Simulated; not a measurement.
# V2F6, r2SCAN +U: a self-consistent calculation at fixed positions

Program: an electronic-structure code (development build), plane waves with its own PAW datasets. The cell is a known structure type with other elements put in, at an estimated volume. It was generated, and needn't be a real material.

## Input

Lengths are in Å, energies in eV and positions fractional. Keys for the starting density, mixing and convergence are left out.

```yaml
crystal:
  lattice:
    - [4.91931235, 0.0, 0.0]
    - [-2.45965668, 4.26025683, 0.0]
    - [-2.45965668, 1.42008561, 4.55385002]
  atoms:
    - { symbol: V, position: [0.0, 0.0, 0.0] }
    - { symbol: V, position: [0.5, 0.5, 0.5] }
    - { symbol: F, position: [0.1092, 0.25, 0.25] }
    - { symbol: F, position: [0.75, 0.6092, 0.25] }
    - { symbol: F, position: [0.3908, 0.8908, 0.25] }
    - { symbol: F, position: [0.8908, 0.75, 0.75] }
    - { symbol: F, position: [0.25, 0.3908, 0.75] }
    - { symbol: F, position: [0.6092, 0.1092, 0.75] }
kpoints:
  mp_grid: { grid: [5, 5, 4], shift: [0.0, 0.0, 0.0] }
magnetization:
  spin_polarized: true
scf:
  occupations: { method: fermi_dirac }
hamiltonian:
  pseudopotentials: { kind: paw }
  xc: r2scan
  hubbard:
    projectors: all-electron-ortho-atomic
    sites: [{ species: V, l: d, u_eff: 6.43 }]
basis:
  ecutwfc: 500
```

## Result

- Free energy: -10695.9119 eV per cell, -1336.9890 eV per atom (its zero depends on the PAW datasets)
- Energy extrapolated to zero smearing: -10695.9119 eV per cell
- Valence electrons: 68
- k-points at the start of the run: 33
- Spin: collinear
- Total spin moment of the cell: about 4.0 μB

Electrons near each atom are the smooth valence density's integral over a sphere (radii in Å: V 1.40, F 0.96). The spheres may overlap, only waves up to 11 Å⁻¹ are summed, and the values aren't ionic charges. The spin moments are the program's own, from other spheres that don't overlap.

| Atom | Electrons | Spin moment, μB |
|---|---|---|
| V 1 | 12.64 | 1.58 |
| V 2 | 12.64 | 1.58 |
| F 3 | 6.81 | 0.01 |
| F 4 | 6.81 | 0.01 |
| F 5 | 6.81 | 0.01 |
| F 6 | 6.81 | 0.01 |
| F 7 | 6.81 | 0.01 |
| F 8 | 6.81 | 0.01 |

Long-wave Fourier components of the smooth valence density, as its integral over the cell times exp(-iG·r), in electrons:

| h k l | d, Å | Re | Im |
|---|---|---|---|
| 1 -1 0 | 3.615 | 21.2 | 0.00 |
| 0 1 1 | 3.615 | 21.2 | 0.00 |
| 1 0 -1 | 3.615 | 21.2 | 0.00 |
| 1 0 1 | 2.665 | 12.2 | 0.00 |
| 1 -1 -2 | 2.665 | 12.2 | 0.00 |
| 0 1 -1 | 2.665 | 12.2 | 0.00 |
| 1 -2 -1 | 2.460 | -0.34 | 0.00 |
| 2 -1 -1 | 2.460 | -0.34 | 0.00 |
| 1 1 0 | 2.460 | -0.34 | 0.00 |
| 0 0 2 | 2.277 | -14.2 | 0.00 |
| 1 -2 -2 | 2.164 | 22.0 | 0.00 |
| 2 -1 0 | 2.164 | 22.0 | 0.00 |
| 2 -1 -2 | 2.164 | -22.0 | 0.00 |
| 1 1 1 | 2.164 | -22.0 | 0.00 |

This state isn't known to be the ground state.
